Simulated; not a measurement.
# Ag4O2, BLYP: a self-consistent calculation at fixed positions

Program: an electronic-structure code (development build), plane waves with its own PAW datasets. The cell is strained, with displaced atoms. It was generated, and needn't be a real material.

## Input

Lengths are in Å, energies in eV and positions fractional. Keys for the starting density, mixing and convergence are left out.

```yaml
crystal:
  lattice:
    - [4.79916, 0.018227, -0.002364]
    - [0.018227, 4.778364, -0.027703]
    - [-0.002364, -0.027703, 4.786771]
  atoms:
    - { symbol: Ag, position: [0.987233, 0.010648, 0.9342] }
    - { symbol: Ag, position: [0.0109, 0.518596, 0.540069] }
    - { symbol: Ag, position: [0.495955, 0.478789, 0.983605] }
    - { symbol: Ag, position: [0.536956, 0.953106, 0.427913] }
    - { symbol: O, position: [0.257704, 0.213836, 0.257403] }
    - { symbol: O, position: [0.810808, 0.761661, 0.746235] }
kpoints:
  mp_grid: { grid: [4, 4, 4], shift: [0.0, 0.5, 0.5] }
magnetization:
  spin_polarized: false
scf:
  occupations: { method: fermi_dirac, width: 0.0119 }
  lower_state_search: "off"
hamiltonian:
  pseudopotentials: { kind: paw }
  xc: blyp
basis:
  ecutwfc: 420
```

## Result

- Free energy: -31555.3977 eV per cell, -5259.2329 eV per atom (its zero depends on the PAW datasets)
- Energy extrapolated to zero smearing: -31555.3977 eV per cell
- Valence electrons: 88
- k-points at the start of the run: 32
- Spin: not polarised

Electrons near each atom are the smooth valence density's integral over a sphere (radii in Å: Ag 1.40, O 0.95). The spheres may overlap, only waves up to 11 Å⁻¹ are summed, and the values aren't ionic charges.

| Atom | Electrons |
|---|---|
| Ag 1 | 18.68 |
| Ag 2 | 18.43 |
| Ag 3 | 17.93 |
| Ag 4 | 18.10 |
| O 5 | 5.58 |
| O 6 | 5.94 |

Long-wave Fourier components of the smooth valence density, as its integral over the cell times exp(-iG·r), in electrons:

| h k l | d, Å | Re | Im |
|---|---|---|---|
| 1 0 0 | 4.799 | 2.05 | 3.02 |
| 0 0 1 | 4.787 | 0.30 | 4.97 |
| 0 1 0 | 4.778 | 1.14 | 3.37 |
| 0 1 -1 | 3.401 | 7.69 | -1.87 |
| 1 1 0 | 3.399 | -8.79 | 5.23 |
| 1 0 -1 | 3.391 | 5.49 | -16.4 |
| 1 0 1 | 3.387 | -10.3 | 14.2 |
| 1 -1 0 | 3.373 | 10.7 | 4.05 |
| 0 1 1 | 3.362 | -7.08 | -13.3 |
| 1 1 -1 | 2.783 | 48.6 | -8.03 |
| 1 -1 1 | 2.767 | 45.2 | 2.96 |
| 1 1 1 | 2.760 | 41.0 | 9.16 |
| 1 -1 -1 | 2.748 | 40.4 | -11.7 |
| 2 0 0 | 2.400 | 33.9 | -0.99 |

This state isn't known to be the ground state.
